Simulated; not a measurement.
# Ge8Li4Ca4, PBE: a self-consistent calculation at fixed positions

Program: an electronic-structure code (development build), plane waves with its own PAW datasets. The cell is strained, with displaced atoms. It was generated, and needn't be a real material.

## Input

Lengths are in Å, energies in eV and positions fractional. Keys for the starting density, mixing and convergence are left out.

```yaml
crystal:
  lattice:
    - [8.257177, -0.019388, 0.060876]
    - [-0.009442, 3.977389, -0.006578]
    - [0.081244, -0.018026, 10.627545]
  atoms:
    - { symbol: Ge, position: [0.662166, 0.280778, 0.684175] }
    - { symbol: Ge, position: [0.840349, 0.768223, 0.174979] }
    - { symbol: Ge, position: [0.153206, 0.263737, 0.816818] }
    - { symbol: Ge, position: [0.33841, 0.759707, 0.316759] }
    - { symbol: Li, position: [0.990133, 0.266059, 0.618067] }
    - { symbol: Li, position: [0.509117, 0.750742, 0.119081] }
    - { symbol: Li, position: [0.497628, 0.260633, 0.882411] }
    - { symbol: Li, position: [0.001594, 0.776947, 0.385393] }
    - { symbol: Ge, position: [0.236223, 0.236703, 0.426224] }
    - { symbol: Ge, position: [0.279337, 0.756734, 0.93049] }
    - { symbol: Ge, position: [0.729636, 0.265428, 0.060631] }
    - { symbol: Ge, position: [0.771544, 0.744347, 0.560521] }
    - { symbol: Ca, position: [0.132535, 0.278184, 0.138858] }
    - { symbol: Ca, position: [0.361037, 0.749811, 0.638047] }
    - { symbol: Ca, position: [0.629035, 0.24717, 0.365326] }
    - { symbol: Ca, position: [0.865315, 0.758911, 0.864649] }
kpoints:
  mp_grid: { grid: [2, 5, 2], shift: [0.0, 0.0, 0.5] }
magnetization:
  spin_polarized: false
scf:
  occupations: { method: fermi_dirac }
  lower_state_search: "off"
hamiltonian:
  pseudopotentials: { kind: paw }
  xc: pbe
basis:
  ecutwfc: 420
```

## Result

- Free energy: -42453.9416 eV per cell, -2653.3713 eV per atom (its zero depends on the PAW datasets)
- Energy extrapolated to zero smearing: -42453.8502 eV per cell
- Valence electrons: 164
- k-points at the start of the run: 10
- Spin: not polarised

Electrons near each atom are the smooth valence density's integral over a sphere (radii in Å: Ge 1.40, Li 1.40, Ca 1.40). The spheres may overlap, only waves up to 11 Å⁻¹ are summed, and the values aren't ionic charges.

| Atom | Electrons |
|---|---|
| Ge 1 | 12.95 |
| Ge 2 | 12.99 |
| Ge 3 | 12.96 |
| Ge 4 | 13.03 |
| Li 5 | 2.74 |
| Li 6 | 2.75 |
| Li 7 | 2.77 |
| Li 8 | 2.74 |
| Ge 9 | 13.00 |
| Ge 10 | 12.93 |
| Ge 11 | 12.98 |
| Ge 12 | 12.94 |
| Ca 13 | 8.42 |
| Ca 14 | 8.42 |
| Ca 15 | 8.43 |
| Ca 16 | 8.43 |

Long-wave Fourier components of the smooth valence density, as its integral over the cell times exp(-iG·r), in electrons:

| h k l | d, Å | Re | Im |
|---|---|---|---|
| 0 0 1 | 10.627 | 0.76 | 0.03 |
| 1 0 0 | 8.256 | -0.38 | 0.34 |
| 1 0 1 | 6.568 | 11.4 | 1.40 |
| 1 0 -1 | 6.473 | 13.5 | 0.48 |
| 0 0 2 | 5.313 | -2.62 | 1.68 |
| 1 0 2 | 4.499 | 41.9 | 1.94 |
| 1 0 -2 | 4.438 | -42.8 | 4.91 |
| 2 0 0 | 4.128 | -56.4 | 1.90 |
| 0 1 0 | 3.977 | -1.92 | 0.32 |
| 2 0 1 | 3.868 | 11.6 | 0.55 |
| 2 0 -1 | 3.829 | -10.2 | -0.14 |
| 0 1 -1 | 3.729 | -8.81 | 3.88 |
| 0 1 1 | 3.721 | 6.71 | -3.83 |
| 1 -1 0 | 3.590 | 0.38 | -1.75 |

This state isn't known to be the ground state.
